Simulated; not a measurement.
# NbCs2Br6, PBEsol with spin-orbit coupling: a self-consistent calculation at fixed positions

Program: an electronic-structure code (development build), plane waves with its own PAW datasets. The cell is a known structure type with other elements put in, at an estimated volume. It was generated, and needn't be a real material.

## Input

Lengths are in Å, energies in eV and positions fractional. Keys for the starting density, mixing and convergence are left out.

```yaml
crystal:
  lattice:
    - [0.0, 5.232883, 5.232883]
    - [5.232883, 0.0, 5.232883]
    - [5.232883, 5.232883, 0.0]
  atoms:
    - { symbol: Nb, position: [0.0, 0.0, 0.0] }
    - { symbol: Cs, position: [0.25, 0.25, 0.25] }
    - { symbol: Cs, position: [0.75, 0.75, 0.75] }
    - { symbol: Br, position: [0.2312, 0.7688, 0.7688] }
    - { symbol: Br, position: [0.7688, 0.2312, 0.7688] }
    - { symbol: Br, position: [0.7688, 0.2312, 0.2312] }
    - { symbol: Br, position: [0.2312, 0.7688, 0.2312] }
    - { symbol: Br, position: [0.7688, 0.7688, 0.2312] }
    - { symbol: Br, position: [0.2312, 0.2312, 0.7688] }
kpoints:
  mp_grid: { grid: [3, 3, 3], shift: [0.0, 0.0, 0.0] }
magnetization:
  noncollinear: true
  spin_orbit: true
scf:
  occupations: { method: fermi_dirac }
hamiltonian:
  pseudopotentials: { kind: paw_fr }
  xc: pbesol
basis:
  ecutwfc: 420
```

## Result

- Free energy: -32108.7402 eV per cell, -3567.6378 eV per atom (its zero depends on the PAW datasets)
- Energy extrapolated to zero smearing: -32108.6454 eV per cell
- Valence electrons: 73
- k-points at the start of the run: 4
- Spin: spinor wavefunctions, with every site's spin moment under 0.01 μB

Electrons near each atom are the smooth valence density's integral over a sphere (radii in Å: Nb 1.40, Cs 1.40, Br 1.40). The spheres may overlap, only waves up to 11 Å⁻¹ are summed, and the values aren't ionic charges.

| Atom | Electrons |
|---|---|
| Nb 1 | 11.73 |
| Cs 2 | 6.68 |
| Cs 3 | 6.68 |
| Br 4 | 6.19 |
| Br 5 | 6.19 |
| Br 6 | 6.19 |
| Br 7 | 6.19 |
| Br 8 | 6.19 |
| Br 9 | 6.19 |

Long-wave Fourier components of the smooth valence density, as its integral over the cell times exp(-iG·r), in electrons:

| h k l | d, Å | Re | Im |
|---|---|---|---|
| 0 0 1 | 6.042 | 14.7 | 0.00 |
| 0 1 0 | 6.042 | 14.7 | 0.00 |
| 1 0 0 | 6.042 | 14.7 | 0.00 |
| 1 1 1 | 6.042 | 14.7 | 0.00 |
| 0 1 1 | 5.233 | 8.95 | 0.00 |
| 1 0 1 | 5.233 | 8.95 | 0.00 |
| 1 1 0 | 5.233 | 8.95 | 0.00 |
| 0 1 -1 | 3.700 | 9.18 | 0.00 |
| 1 0 -1 | 3.700 | 9.18 | 0.00 |
| 1 1 2 | 3.700 | 9.18 | 0.00 |
| 1 -1 0 | 3.700 | 9.18 | 0.00 |
| 1 2 1 | 3.700 | 9.18 | 0.00 |
| 2 1 1 | 3.700 | 9.18 | 0.00 |
| 0 1 2 | 3.155 | 6.36 | 0.00 |

A later search on this cell and these settings reached a lower state, so the state above isn't the ground state.
